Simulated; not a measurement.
# RbHgF3, r2SCAN: a self-consistent calculation at fixed positions

Program: an electronic-structure code (development build), plane waves with its own PAW datasets. The cell is strained, with displaced atoms. It was generated, and needn't be a real material.

## Input

Lengths are in Å, energies in eV and positions fractional. Keys for the starting density, mixing and convergence are left out.

```yaml
crystal:
  lattice:
    - [4.349965, 0.027475, 0.030954]
    - [0.027475, 4.348031, 0.045467]
    - [0.030954, 0.045467, 4.320199]
  atoms:
    - { symbol: Rb, position: [0.989462, 0.005509, 0.990459] }
    - { symbol: Hg, position: [0.508896, 0.499298, 0.514583] }
    - { symbol: F, position: [0.990029, 0.514524, 0.511905] }
    - { symbol: F, position: [0.487246, 0.99744, 0.518773] }
    - { symbol: F, position: [0.510408, 0.470867, 0.995112] }
kpoints:
  mp_grid: { grid: [4, 4, 4], shift: [0.5, 0.5, 0.0] }
magnetization:
  spin_polarized: false
scf:
  occupations: { method: gaussian, width: 0.1179 }
  lower_state_search: "off"
hamiltonian:
  pseudopotentials: { kind: paw }
  xc: r2scan
basis:
  ecutwfc: 500
```

## Result

- Free energy: -19536.7024 eV per cell, -3907.3405 eV per atom (its zero depends on the PAW datasets)
- Energy extrapolated to zero smearing: -19536.7024 eV per cell
- Valence electrons: 50
- k-points at the start of the run: 32
- Spin: not polarised

Electrons near each atom are the smooth valence density's integral over a sphere (radii in Å: Rb 1.40, Hg 1.40, F 0.96). The spheres may overlap, only waves up to 11 Å⁻¹ are summed, and the values aren't ionic charges.

| Atom | Electrons |
|---|---|
| Rb 1 | 7.46 |
| Hg 2 | 18.71 |
| F 3 | 6.75 |
| F 4 | 6.74 |
| F 5 | 6.75 |

Long-wave Fourier components of the smooth valence density, as the integral over the cell of the density times exp(-iG·r), in electrons:

| h k l | d, Å | Re | Im |
|---|---|---|---|
| 1 0 0 | 4.349 | -16.0 | 1.56 |
| 0 1 0 | 4.347 | -15.9 | -0.75 |
| 0 0 1 | 4.319 | -15.9 | 3.18 |
| 0 1 1 | 3.096 | 11.6 | -2.55 |
| 1 1 0 | 3.094 | 11.5 | -0.23 |
| 1 0 1 | 3.087 | 11.3 | -1.26 |
| 1 -1 0 | 3.056 | 11.2 | -2.92 |
| 1 0 -1 | 3.043 | 11.3 | 1.35 |
| 0 1 -1 | 3.033 | 11.3 | -0.89 |
| 1 1 1 | 2.545 | 7.44 | 1.93 |
| 1 -1 -1 | 2.500 | 6.92 | 0.45 |
| 1 -1 1 | 2.489 | 7.23 | 1.14 |
| 1 1 -1 | 2.486 | 7.15 | 1.19 |
| 2 0 0 | 2.175 | 24.2 | -0.03 |

This state isn't known to be the ground state.
